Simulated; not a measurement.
# Ga2Th, r2SCANh: a self-consistent calculation at fixed positions

Program: an electronic-structure code (development build), plane waves with its own PAW datasets. The cell is a known structure type with other elements put in, at an estimated volume. It was generated, and needn't be a real material.

## Input

Lengths are in Å, energies in eV and positions fractional. Keys for the starting density, mixing and convergence are left out.

```yaml
crystal:
  lattice:
    - [3.998569, 0.0, 0.0]
    - [-1.999285, 3.462863, 0.0]
    - [0.0, 0.0, 4.567874]
  atoms:
    - { symbol: Ga, position: [0.3333, 0.6667, 0.5] }
    - { symbol: Ga, position: [0.6666, 0.3333, 0.5] }
    - { symbol: Th, position: [0.0, 0.0, 0.0] }
kpoints:
  mp_grid: { grid: [3, 3, 3], shift: [0, 0, 0] }
magnetization:
  spin_polarized: false
scf:
  occupations: { method: gaussian, width: 0.1065 }
hamiltonian:
  pseudopotentials: { kind: paw }
  xc: r2scanh
basis:
  ecutwfc: 500
```

## Result

The hybrid ran on the mesh above. Its free energy and density were then corrected to a 5×5×4 mesh, by adding the change that an r2SCAN run showed between the two meshes.

- Free energy: -20824.7508 eV per cell, -6941.5836 eV per atom (its zero depends on the PAW datasets)
- Valence electrons: 38
- k-points at the start of the run: 8
- Spin: not polarised

Electrons near each atom are the smooth valence density's integral over a sphere (radii in Å: Ga 1.40, Th 1.40). The spheres may overlap, only waves up to 11 Å⁻¹ are summed, and the values aren't ionic charges.

| Atom | Electrons |
|---|---|
| Ga 1 | 12.56 |
| Ga 2 | 12.56 |
| Th 3 | 8.49 |

Long-wave Fourier components of the smooth valence density, as its integral over the cell times exp(-iG·r), in electrons:

| h k l | d, Å | Re | Im |
|---|---|---|---|
| 0 0 1 | 4.568 | -14.8 | 0.00 |
| 0 1 0 | 3.463 | -5.05 | 0.00 |
| 1 0 0 | 3.463 | -5.05 | 0.00 |
| 1 -1 0 | 3.463 | -5.05 | 0.00 |
| 0 1 1 | 2.760 | 11.8 | 0.00 |
| 0 1 -1 | 2.760 | 11.8 | 0.00 |
| 1 0 1 | 2.760 | 11.8 | 0.00 |
| 1 0 -1 | 2.760 | 11.8 | 0.00 |
| 1 -1 1 | 2.760 | 11.8 | 0.00 |
| 1 -1 -1 | 2.760 | 11.8 | 0.00 |
| 0 0 2 | 2.284 | 17.0 | 0.00 |
| 1 1 0 | 1.999 | 14.8 | 0.00 |
| 1 -2 0 | 1.999 | 14.8 | 0.00 |
| 2 -1 0 | 1.999 | 14.8 | 0.01 |

This state isn't known to be the ground state.
